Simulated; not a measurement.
# Nd6Os12, PBE: a self-consistent calculation at fixed positions

Program: an electronic-structure code (development build), plane waves with its own PAW datasets. The cell is a slab in vacuum. It was generated, and needn't be a real material.

## Input

Lengths are in Å, energies in eV and positions fractional. Keys for the starting density, mixing and convergence are left out.

```yaml
crystal:
  lattice:
    - [5.380761, 0.0, 0.0]
    - [2.86767, 4.623201, 0.0]
    - [0.0, 0.0, 24.335837]
  atoms:
    - { symbol: Nd, position: [0.211494, 0.187494, 0.097555] }
    - { symbol: Nd, position: [0.534599, 0.550248, 0.277546] }
    - { symbol: Nd, position: [0.895516, 0.871384, 0.465972] }
    - { symbol: Nd, position: [0.535956, 0.547863, 0.150959] }
    - { symbol: Nd, position: [0.910786, 0.821406, 0.329907] }
    - { symbol: Nd, position: [0.190027, 0.254405, 0.516492] }
    - { symbol: Os, position: [0.681563, 0.65971, 0.033721] }
    - { symbol: Os, position: [0.057069, 0.992685, 0.219206] }
    - { symbol: Os, position: [0.378275, 0.351511, 0.402385] }
    - { symbol: Os, position: [0.820127, 0.878873, 0.128179] }
    - { symbol: Os, position: [0.256135, 0.138069, 0.311817] }
    - { symbol: Os, position: [0.51992, 0.533085, 0.490671] }
    - { symbol: Os, position: [0.701952, 0.228261, 0.031199] }
    - { symbol: Os, position: [0.029495, 0.513722, 0.216014] }
    - { symbol: Os, position: [0.401869, 0.862212, 0.398484] }
    - { symbol: Os, position: [0.254459, 0.615773, 0.040654] }
    - { symbol: Os, position: [0.50375, 0.013916, 0.210789] }
    - { symbol: Os, position: [0.873421, 0.382128, 0.397467] }
kpoints:
  mp_grid: { grid: [4, 4, 1], shift: [0.5, 0.5, 0.0] }
magnetization:
  spin_polarized: false
scf:
  occupations: { method: fermi_dirac }
  lower_state_search: "off"
hamiltonian:
  pseudopotentials: { kind: paw }
  xc: pbe
basis:
  ecutwfc: 420
```

## Result

- Free energy: -180585.8616 eV per cell, -10032.5479 eV per atom (its zero depends on the PAW datasets)
- Energy extrapolated to zero smearing: -180584.4156 eV per cell
- Valence electrons: 276
- k-points at the start of the run: 8
- Spin: not polarised

Electrons near each atom are the smooth valence density's integral over a sphere (radii in Å: Nd 1.40, Os 1.40). The spheres may overlap, only waves up to 11 Å⁻¹ are summed, and the values aren't ionic charges.

| Atom | Electrons |
|---|---|
| Nd 1 | 11.73 |
| Nd 2 | 11.80 |
| Nd 3 | 11.70 |
| Nd 4 | 11.80 |
| Nd 5 | 11.71 |
| Nd 6 | 11.61 |
| Os 7 | 14.98 |
| Os 8 | 15.02 |
| Os 9 | 14.97 |
| Os 10 | 14.91 |
| Os 11 | 15.00 |
| Os 12 | 14.76 |
| Os 13 | 15.15 |
| Os 14 | 14.96 |
| Os 15 | 15.07 |
| Os 16 | 15.12 |
| Os 17 | 15.18 |
| Os 18 | 14.95 |

Long-wave Fourier components of the smooth valence density, as the integral over the cell of the density times exp(-iG·r), in electrons:

| h k l | d, Å | Re | Im |
|---|---|---|---|
| 0 0 1 | 24.336 | -9.43 | -158 |
| 0 0 2 | 12.168 | 23.2 | -4.40 |
| 0 0 3 | 8.112 | -8.47 | -48.1 |
| 0 0 4 | 6.084 | 22.7 | 0.44 |
| 0 0 5 | 4.867 | 19.0 | -33.0 |
| 1 1 0 | 4.728 | -4.66 | -7.35 |
| 1 1 1 | 4.641 | 0.65 | 22.5 |
| 1 1 -1 | 4.641 | 12.6 | -0.22 |
| 0 1 0 | 4.623 | -9.90 | 2.97 |
| 1 0 0 | 4.573 | -12.9 | -5.33 |
| 0 1 1 | 4.542 | 7.31 | 5.14 |
| 0 1 -1 | 4.542 | -3.13 | 19.9 |
| 1 0 1 | 4.494 | -6.31 | 20.6 |
| 1 0 -1 | 4.494 | 7.12 | 18.3 |

This state isn't known to be the ground state. Spin polarisation was switched off, and a magnetic state may lie much lower.
